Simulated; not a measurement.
# S6Pt6B2, a composed functional: a self-consistent calculation at fixed positions

Program: an electronic-structure code (development build), plane waves with its own PAW datasets. The cell is a known structure type with other elements put in, then strained and with its atoms displaced. It was generated, and needn't be a real material.

## Input

Lengths are in Å, energies in eV and positions fractional. Keys for the starting density, mixing and convergence are left out.

```yaml
crystal:
  lattice:
    - [4.886137, 0.031877, -0.022947]
    - [0.056792, 8.330688, -0.20167]
    - [-0.877066, -0.143246, 5.777759]
  atoms:
    - { symbol: S, position: [0.722431, 0.232717, 0.443662] }
    - { symbol: S, position: [0.282624, 0.7592, 0.548749] }
    - { symbol: Pt, position: [0.725029, 0.564832, 0.34897] }
    - { symbol: Pt, position: [0.273472, 0.072995, 0.69209] }
    - { symbol: Pt, position: [0.274674, 0.443508, 0.650121] }
    - { symbol: Pt, position: [0.709955, 0.958113, 0.326368] }
    - { symbol: B, position: [0.363147, 0.250612, 0.238842] }
    - { symbol: B, position: [0.612239, 0.739797, 0.710615] }
    - { symbol: S, position: [0.245663, 0.087144, 0.158623] }
    - { symbol: S, position: [0.745511, 0.591054, 0.833671] }
    - { symbol: S, position: [0.798884, 0.907631, 0.818588] }
    - { symbol: S, position: [0.260896, 0.42969, 0.169812] }
    - { symbol: Pt, position: [0.808161, 0.243593, 0.974045] }
    - { symbol: Pt, position: [0.16727, 0.742237, 0.019396] }
kpoints:
  mp_grid: { grid: [4, 2, 3], shift: [0.0, 0.0, 0.0] }
magnetization:
  spin_polarized: false
scf:
  occupations: { method: fermi_dirac }
  lower_state_search: "off"
hamiltonian:
  pseudopotentials: { kind: paw }
  xc:
    exchange: { pbe: { weight: 1.0, kappa: 1.247, mu: 0.122 } }
    correlation: pbe
basis:
  ecutwfc: 420
```

## Result

- Free energy: -79804.4087 eV per cell, -5700.3149 eV per atom (its zero depends on the PAW datasets)
- Energy extrapolated to zero smearing: -79804.2549 eV per cell
- Valence electrons: 150
- k-points at the start of the run: 14
- Spin: not polarised

Electrons near each atom are the smooth valence density's integral over a sphere (radii in Å: S 1.32, Pt 1.40, B 1.15). The spheres may overlap, only waves up to 11 Å⁻¹ are summed, and the values aren't ionic charges.

| Atom | Electrons |
|---|---|
| S 1 | 5.29 |
| S 2 | 5.40 |
| Pt 3 | 16.64 |
| Pt 4 | 16.60 |
| Pt 5 | 16.62 |
| Pt 6 | 16.73 |
| B 7 | 4.15 |
| B 8 | 4.18 |
| S 9 | 5.82 |
| S 10 | 5.75 |
| S 11 | 5.53 |
| S 12 | 5.61 |
| Pt 13 | 16.62 |
| Pt 14 | 16.74 |

Long-wave Fourier components of the smooth valence density, as its integral over the cell times exp(-iG·r), in electrons:

| h k l | d, Å | Re | Im |
|---|---|---|---|
| 0 1 0 | 8.323 | 0.38 | -1.50 |
| 0 0 1 | 5.769 | -0.29 | 1.36 |
| 0 1 -1 | 4.851 | -3.92 | -0.47 |
| 1 0 0 | 4.827 | -1.56 | 0.26 |
| 0 1 1 | 4.638 | 11.4 | -0.54 |
| 1 1 0 | 4.186 | 2.14 | 4.23 |
| 1 -1 0 | 4.165 | -2.01 | 0.04 |
| 0 2 0 | 4.162 | 8.44 | -8.51 |
| 1 0 -1 | 4.020 | -10.9 | -3.17 |
| 1 1 -1 | 3.675 | 18.5 | 1.24 |
| 1 -1 -1 | 3.567 | -22.9 | -7.23 |
| 0 2 -1 | 3.454 | -33.1 | 1.51 |
| 1 0 1 | 3.449 | 43.2 | 0.69 |
| 0 2 1 | 3.301 | -31.6 | -3.88 |

This state isn't known to be the ground state.
